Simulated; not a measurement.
# Cu5Ce, PBE: a self-consistent calculation at fixed positions

Program: an electronic-structure code (development build), plane waves with its own PAW datasets. The cell is strained, with displaced atoms. It was generated, and needn't be a real material.

## Input

Lengths are in Å, energies in eV and positions fractional. Keys for the starting density, mixing and convergence are left out.

```yaml
crystal:
  lattice:
    - [2.502022, 4.460598, -0.043395]
    - [-2.515966, 4.468649, -0.0368]
    - [-0.005262, -0.036947, 4.243428]
  atoms:
    - { symbol: Cu, position: [0.313606, 0.320516, 0.019778] }
    - { symbol: Cu, position: [0.660277, 0.696542, 0.025678] }
    - { symbol: Cu, position: [0.471909, 0.550029, 0.412712] }
    - { symbol: Cu, position: [0.459462, 0.033791, 0.521699] }
    - { symbol: Cu, position: [0.952555, 0.508928, 0.49179] }
    - { symbol: Ce, position: [0.918448, 0.064039, 0.017388] }
kpoints:
  mp_grid: { grid: [4, 4, 4], shift: [0.0, 0.0, 0.5] }
magnetization:
  spin_polarized: false
scf:
  occupations: { method: fermi_dirac }
  lower_state_search: "off"
hamiltonian:
  pseudopotentials: { kind: paw }
  xc: pbe
basis:
  ecutwfc: 420
```

## Result

- Free energy: -39701.2605 eV per cell, -6616.8767 eV per atom (its zero depends on the PAW datasets)
- Energy extrapolated to zero smearing: -39701.1066 eV per cell
- Valence electrons: 107
- k-points at the start of the run: 32
- Spin: not polarised

Electrons near each atom are the smooth valence density's integral over a sphere (radii in Å: Cu 1.40, Ce 1.40). The spheres may overlap, only waves up to 11 Å⁻¹ are summed, and the values aren't ionic charges.

| Atom | Electrons |
|---|---|
| Cu 1 | 18.74 |
| Cu 2 | 18.83 |
| Cu 3 | 18.73 |
| Cu 4 | 18.70 |
| Cu 5 | 18.71 |
| Ce 6 | 9.36 |

Long-wave Fourier components of the smooth valence density, as the integral over the cell of the density times exp(-iG·r), in electrons:

| h k l | d, Å | Re | Im |
|---|---|---|---|
| 1 1 0 | 4.464 | -30.4 | -6.80 |
| 0 1 0 | 4.380 | -22.0 | 0.32 |
| 1 0 0 | 4.368 | -25.5 | 0.14 |
| 0 0 1 | 4.243 | -7.06 | -12.7 |
| 1 1 -1 | 3.103 | 4.01 | 12.7 |
| 1 0 -1 | 3.060 | 3.08 | -3.74 |
| 0 1 -1 | 3.058 | 2.39 | -14.0 |
| 1 1 1 | 3.049 | 0.71 | -0.79 |
| 0 1 1 | 3.038 | 8.77 | 8.18 |
| 1 0 1 | 3.027 | 2.94 | 9.02 |
| 1 2 0 | 2.563 | 16.6 | 9.03 |
| 2 1 0 | 2.556 | 16.6 | 1.27 |
| 1 -1 0 | 2.509 | 15.5 | 1.70 |
| 2 2 0 | 2.232 | 33.0 | 3.68 |

This state isn't known to be the ground state. Spin polarisation was switched off, and a magnetic state may lie much lower.
